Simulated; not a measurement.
# Mn2S4Cs3, r2SCAN: a self-consistent calculation at fixed positions

Program: an electronic-structure code (development build), plane waves with its own PAW datasets. The cell is a crystal's, with a point defect. It was generated, and needn't be a real material.

## Input

Lengths are in Å, energies in eV and positions fractional. Keys for the starting density, mixing and convergence are left out.

```yaml
crystal:
  lattice:
    - [-0.0154, -0.033082, 6.486655]
    - [7.708052, -0.044195, -0.018221]
    - [3.821599, 6.964203, -3.287977]
  atoms:
    - { symbol: Mn, position: [0.247008, 0.026383, 0.988954] }
    - { symbol: Mn, position: [0.749127, 0.988502, 0.015477] }
    - { symbol: S, position: [0.89079, 0.283544, 0.791851] }
    - { symbol: S, position: [0.121963, 0.723034, 0.209126] }
    - { symbol: S, position: [0.598666, 0.102712, 0.180489] }
    - { symbol: S, position: [0.421252, 0.923874, 0.822877] }
    - { symbol: Cs, position: [0.839404, 0.828002, 0.686304] }
    - { symbol: Cs, position: [0.336339, 0.500888, 0.681093] }
    - { symbol: Cs, position: [0.648051, 0.496926, 0.327543] }
kpoints:
  mp_grid: { grid: [3, 3, 3], shift: [0.0, 0.0, 0.5] }
magnetization:
  spin_polarized: false
scf:
  occupations: { method: fermi_dirac, width: 0.0392 }
  lower_state_search: "off"
hamiltonian:
  pseudopotentials: { kind: paw }
  xc: r2scan
basis:
  ecutwfc: 500
```

## Result

- Free energy: -28492.3668 eV per cell, -3165.8185 eV per atom (its zero depends on the PAW datasets)
- Energy extrapolated to zero smearing: -28492.3437 eV per cell
- Valence electrons: 81
- k-points at the start of the run: 14
- Spin: not polarised

Electrons near each atom are the smooth valence density's integral over a sphere (radii in Å: Mn 1.40, S 1.32, Cs 1.40). The spheres may overlap, only waves up to 11 Å⁻¹ are summed, and the values aren't ionic charges.

| Atom | Electrons |
|---|---|
| Mn 1 | 14.04 |
| Mn 2 | 14.09 |
| S 3 | 5.23 |
| S 4 | 5.19 |
| S 5 | 5.22 |
| S 6 | 5.27 |
| Cs 7 | 6.68 |
| Cs 8 | 6.69 |
| Cs 9 | 6.69 |

Long-wave Fourier components of the smooth valence density, as its integral over the cell times exp(-iG·r), in electrons:

| h k l | d, Å | Re | Im |
|---|---|---|---|
| 0 0 1 | 6.969 | 25.9 | 6.11 |
| 0 1 0 | 6.778 | 23.5 | 4.00 |
| 0 1 1 | 6.712 | 34.7 | -1.26 |
| 1 0 -1 | 5.904 | -4.77 | -5.67 |
| 1 0 0 | 5.858 | -4.51 | 5.28 |
| 1 -1 -1 | 4.975 | 3.84 | -4.78 |
| 1 1 0 | 4.951 | 1.53 | 5.66 |
| 1 1 -1 | 4.066 | -8.77 | 2.43 |
| 1 -1 -2 | 4.050 | -0.64 | 2.68 |
| 1 -1 0 | 4.048 | -1.42 | 0.00 |
| 1 1 1 | 4.008 | -0.48 | -5.15 |
| 0 1 -1 | 3.999 | 29.0 | -4.58 |
| 0 1 2 | 3.959 | 28.3 | -5.69 |
| 0 2 1 | 3.854 | 7.66 | -5.11 |

This state isn't known to be the ground state.
